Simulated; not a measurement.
# Al2YbPb2, PBE: a self-consistent calculation at fixed positions

Program: an electronic-structure code (development build), plane waves with its own PAW datasets. The cell is a known structure type with other elements put in, then strained and with its atoms displaced. It was generated, and needn't be a real material.

## Input

Lengths are in Å, energies in eV and positions fractional. Keys for the starting density, mixing and convergence are left out.

```yaml
crystal:
  lattice:
    - [4.632562, -0.028489, 0.029697]
    - [-2.340953, 4.134189, -0.060466]
    - [0.047222, -0.08376, 7.265046]
  atoms:
    - { symbol: Al, position: [0.318684, 0.648455, 0.648462] }
    - { symbol: Al, position: [0.662274, 0.320941, 0.356622] }
    - { symbol: Yb, position: [0.008178, 0.982021, 0.994293], spin: 1.0 }
    - { symbol: Pb, position: [0.326818, 0.665766, 0.250365] }
    - { symbol: Pb, position: [0.655615, 0.327328, 0.751715] }
kpoints:
  mp_grid: { grid: [5, 5, 3], shift: [0.5, 0.0, 0.5] }
magnetization:
  spin_polarized: true
scf:
  occupations: { method: cold, width: 0.0305 }
hamiltonian:
  pseudopotentials: { kind: paw }
  xc: pbe
basis:
  ecutwfc: 420
```

## Result

- Free energy: -38682.8008 eV per cell, -7736.5602 eV per atom (its zero depends on the PAW datasets)
- Energy extrapolated to zero smearing: -38682.8007 eV per cell
- Valence electrons: 58
- k-points at the start of the run: 38
- Spin: collinear, with every site's spin moment under 0.01 μB

Electrons near each atom are the smooth valence density's integral over a sphere (radii in Å: Al 1.40, Yb 1.40, Pb 1.40). The spheres may overlap, only waves up to 11 Å⁻¹ are summed, and the values aren't ionic charges.

| Atom | Electrons |
|---|---|
| Al 1 | 1.89 |
| Al 2 | 1.89 |
| Yb 3 | 22.00 |
| Pb 4 | 12.23 |
| Pb 5 | 12.25 |

Long-wave Fourier components of the smooth valence density, as its integral over the cell times exp(-iG·r), in electrons:

| h k l | d, Å | Re | Im |
|---|---|---|---|
| 0 0 1 | 7.263 | 19.4 | 0.83 |
| 0 1 0 | 4.119 | 8.18 | 1.84 |
| 1 -1 0 | 4.058 | 7.78 | -3.41 |
| 1 0 0 | 4.017 | 7.89 | -1.59 |
| 0 0 2 | 3.632 | -0.27 | 1.56 |
| 0 1 -1 | 3.618 | 4.14 | 1.15 |
| 1 -1 1 | 3.577 | 32.4 | -1.88 |
| 0 1 1 | 3.549 | 32.4 | 2.85 |
| 1 0 1 | 3.515 | 4.46 | -0.95 |
| 1 0 -1 | 3.515 | 32.0 | -0.69 |
| 1 -1 -1 | 3.510 | 3.99 | -4.20 |
| 0 1 -2 | 2.755 | 21.7 | 0.81 |
| 1 -1 2 | 2.737 | 22.9 | -1.32 |
| 0 1 2 | 2.694 | 22.1 | 2.92 |

This state isn't known to be the ground state.
